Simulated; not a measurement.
# PbGeS3Li2, r2SCAN: a self-consistent calculation at fixed positions

Program: an electronic-structure code (development build), plane waves with its own PAW datasets. The cell is a crystal's, with a point defect. It was generated, and needn't be a real material.

## Input

Lengths are in Å, energies in eV and positions fractional. Keys for the starting density, mixing and convergence are left out.

```yaml
crystal:
  lattice:
    - [-3.182926, 3.186112, 3.803146]
    - [3.176271, -3.180532, 3.792862]
    - [3.20565, 3.203256, -3.798456]
  atoms:
    - { symbol: Pb, position: [0.035272, 0.068087, 0.035694] }
    - { symbol: Ge, position: [0.565455, 0.495802, 0.040647] }
    - { symbol: S, position: [0.481889, 0.50429, 0.637734] }
    - { symbol: S, position: [0.560878, 0.132725, 0.971902] }
    - { symbol: S, position: [0.177864, 0.514625, 0.974093] }
    - { symbol: Li, position: [0.756555, 0.20337, 0.4713] }
    - { symbol: Li, position: [0.222029, 0.687962, 0.491592] }
kpoints:
  mp_grid: { grid: [4, 4, 4], shift: [0.0, 0.5, 0.5] }
magnetization:
  spin_polarized: false
scf:
  occupations: { method: cold, width: 0.1956 }
  lower_state_search: "off"
hamiltonian:
  pseudopotentials: { kind: paw }
  xc: r2scan
basis:
  ecutwfc: 500
```

## Result

- Free energy: -19355.5182 eV per cell, -2765.0740 eV per atom (its zero depends on the PAW datasets)
- Energy extrapolated to zero smearing: -19355.5182 eV per cell
- Valence electrons: 52
- k-points at the start of the run: 32
- Spin: not polarised

Electrons near each atom are the smooth valence density's integral over a sphere (radii in Å: Pb 1.40, Ge 1.40, S 1.32, Li 1.40). The spheres may overlap, only waves up to 11 Å⁻¹ are summed, and the values aren't ionic charges.

| Atom | Electrons |
|---|---|
| Pb 1 | 11.85 |
| Ge 2 | 13.58 |
| S 3 | 5.43 |
| S 4 | 5.64 |
| S 5 | 5.41 |
| Li 6 | 2.53 |
| Li 7 | 2.89 |

Long-wave Fourier components of the smooth valence density, as its integral over the cell times exp(-iG·r), in electrons:

| h k l | d, Å | Re | Im |
|---|---|---|---|
| 1 0 0 | 4.893 | -6.67 | -0.41 |
| 1 0 -1 | 4.890 | -1.86 | 3.73 |
| 0 1 -1 | 4.886 | 0.56 | -4.64 |
| 0 1 0 | 4.882 | -8.45 | -7.41 |
| 0 0 1 | 4.531 | 22.3 | -1.05 |
| 1 -1 0 | 4.499 | 14.4 | 0.74 |
| 1 1 -1 | 3.798 | 11.6 | -2.18 |
| 1 -1 1 | 3.195 | 12.6 | -4.77 |
| 1 -1 -1 | 3.191 | 14.9 | -0.39 |
| 1 1 -2 | 2.911 | 19.3 | 7.88 |
| 1 1 0 | 2.910 | 18.4 | -1.63 |
| 2 0 -1 | 2.905 | 17.0 | -12.8 |
| 0 2 -1 | 2.899 | 17.9 | -4.69 |
| 1 0 1 | 2.681 | -0.32 | 0.03 |

This state isn't known to be the ground state.
